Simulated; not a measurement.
# PrO2, r2SCAN: a self-consistent calculation at fixed positions

Program: an electronic-structure code (development build), plane waves with its own PAW datasets. The cell is strained, with displaced atoms. It was generated, and needn't be a real material.

## Input

Lengths are in Å, energies in eV and positions fractional. Keys for the starting density, mixing and convergence are left out.

```yaml
crystal:
  lattice:
    - [0.086021, 2.720278, 2.869717]
    - [2.837136, 0.045194, 2.910543]
    - [2.777626, 2.701594, 0.104704]
  atoms:
    - { symbol: Pr, position: [0.980935, 0.011275, 0.997296] }
    - { symbol: O, position: [0.292166, 0.247174, 0.271866] }
    - { symbol: O, position: [0.705372, 0.779791, 0.768648] }
kpoints:
  mp_grid: { grid: [6, 6, 6], shift: [0.0, 0.0, 0.0] }
magnetization:
  spin_polarized: true
scf:
  occupations: { method: fermi_dirac }
hamiltonian:
  pseudopotentials: { kind: paw }
  xc: r2scan
basis:
  ecutwfc: 500
```

## Result

- Free energy: -8090.4479 eV per cell, -2696.8160 eV per atom (its zero depends on the PAW datasets)
- Energy extrapolated to zero smearing: -8090.4358 eV per cell
- Valence electrons: 25
- k-points at the start of the run: 112
- Spin: collinear
- Total spin moment of the cell: about 1.0 μB

Electrons near each atom are the smooth valence density's integral over a sphere (radii in Å: Pr 1.40, O 0.95). The spheres may overlap, only waves up to 11 Å⁻¹ are summed, and the values aren't ionic charges. The spin moments are the program's own, from other spheres that don't overlap.

| Atom | Electrons | Spin moment, μB |
|---|---|---|
| Pr 1 | 10.45 | 1.18 |
| O 2 | 5.70 | -0.13 |
| O 3 | 5.67 | -0.14 |

Long-wave Fourier components of the smooth valence density, as the integral over the cell of the density times exp(-iG·r), in electrons:

| h k l | d, Å | Re | Im |
|---|---|---|---|
| 1 1 1 | 3.277 | 7.91 | 0.05 |
| 0 1 0 | 3.206 | 7.01 | -0.51 |
| 1 0 0 | 3.148 | 3.34 | 0.69 |
| 0 0 1 | 3.120 | 5.77 | 0.11 |
| 1 1 0 | 2.834 | -3.55 | 0.92 |
| 0 1 1 | 2.761 | -3.50 | 1.54 |
| 1 0 1 | 2.688 | -3.43 | 1.61 |
| 1 2 1 | 2.031 | 8.34 | -1.77 |
| 2 1 1 | 1.973 | 7.41 | -0.64 |
| 1 1 2 | 1.935 | 7.42 | -1.67 |
| 1 0 -1 | 1.929 | 7.57 | 0.96 |
| 0 1 -1 | 1.929 | 7.73 | 0.07 |
| 1 -1 0 | 1.918 | 7.25 | 0.86 |
| 2 2 1 | 1.734 | -0.28 | 0.59 |

This state isn't known to be the ground state. An open f shell has many self-consistent states, and a run often ends in a higher one.
